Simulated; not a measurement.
# Cl2N2Ti2, HSE06: a self-consistent calculation at fixed positions

Program: an electronic-structure code (development build), plane waves with its own PAW datasets. The cell matches entry 1537490 of the Crystallography Open Database, at 1.031 times its volume per atom.

## Input

Lengths are in Å, energies in eV and positions fractional. Keys for the starting density, mixing and convergence are left out.

```yaml
crystal:
  lattice:
    - [3.976923, 0.0, 0.0]
    - [0.0, 3.291038, 0.0]
    - [0.0, 0.0, 7.882127]
  atoms:
    - { symbol: Cl, position: [0.0, 0.0, 0.33] }
    - { symbol: Cl, position: [0.5, 0.5, 0.67] }
    - { symbol: "N", position: [0.0, 0.0, 0.95] }
    - { symbol: "N", position: [0.5, 0.5, 0.05] }
    - { symbol: Ti, position: [0.0, 0.5, 0.1], spin: 1.0 }
    - { symbol: Ti, position: [0.5, 0.0, 0.9], spin: 1.0 }
kpoints:
  mp_grid: { grid: [3, 3, 1], shift: [0, 0, 0] }
magnetization:
  spin_polarized: true
scf:
  occupations: { method: cold, width: 0.0167 }
hamiltonian:
  pseudopotentials: { kind: paw }
  xc: hse06
basis:
  ecutwfc: 420
```

## Result

The hybrid ran on the mesh above. Its free energy and density were then corrected to a 5×6×3 mesh, by adding the change that a PBE run showed between the two meshes.

- Free energy: -7936.0001 eV per cell, -1322.6667 eV per atom (its zero depends on the PAW datasets)
- Valence electrons: 48
- k-points at the start of the run: 4
- Spin: collinear, with every site's spin moment under 0.01 μB

Electrons near each atom are the smooth valence density's integral over a sphere (radii in Å: Cl 1.28, N 1.02, Ti 1.40). The spheres may overlap, only waves up to 11 Å⁻¹ are summed, and the values aren't ionic charges.

| Atom | Electrons |
|---|---|
| Cl 1 | 6.26 |
| Cl 2 | 6.26 |
| N 3 | 5.02 |
| N 4 | 5.02 |
| Ti 5 | 11.41 |
| Ti 6 | 11.41 |

Long-wave Fourier components of the smooth valence density, as its integral over the cell times exp(-iG·r), in electrons:

| h k l | d, Å | Re | Im |
|---|---|---|---|
| 0 0 1 | 7.882 | 20.5 | 0.00 |
| 0 0 2 | 3.941 | 6.90 | 0.00 |
| 1 0 1 | 3.551 | 0.00 | -14.4 |
| 1 0 -1 | 3.551 | 0.00 | 14.4 |
| 0 1 1 | 3.037 | 0.00 | 4.23 |
| 0 1 -1 | 3.037 | 0.00 | -4.23 |
| 1 0 2 | 2.799 | 0.00 | -3.75 |
| 1 0 -2 | 2.799 | 0.00 | 3.75 |
| 0 0 3 | 2.627 | 5.46 | 0.00 |
| 1 1 0 | 2.535 | -1.07 | 0.00 |
| 1 -1 0 | 2.535 | -1.07 | 0.00 |
| 0 1 2 | 2.526 | 0.00 | 19.5 |
| 0 1 -2 | 2.526 | 0.00 | -19.5 |
| 1 1 1 | 2.414 | -6.40 | 0.00 |

This state isn't known to be the ground state. A hybrid can settle in a wrong state on a partly filled d or f shell, so these values are doubtful.
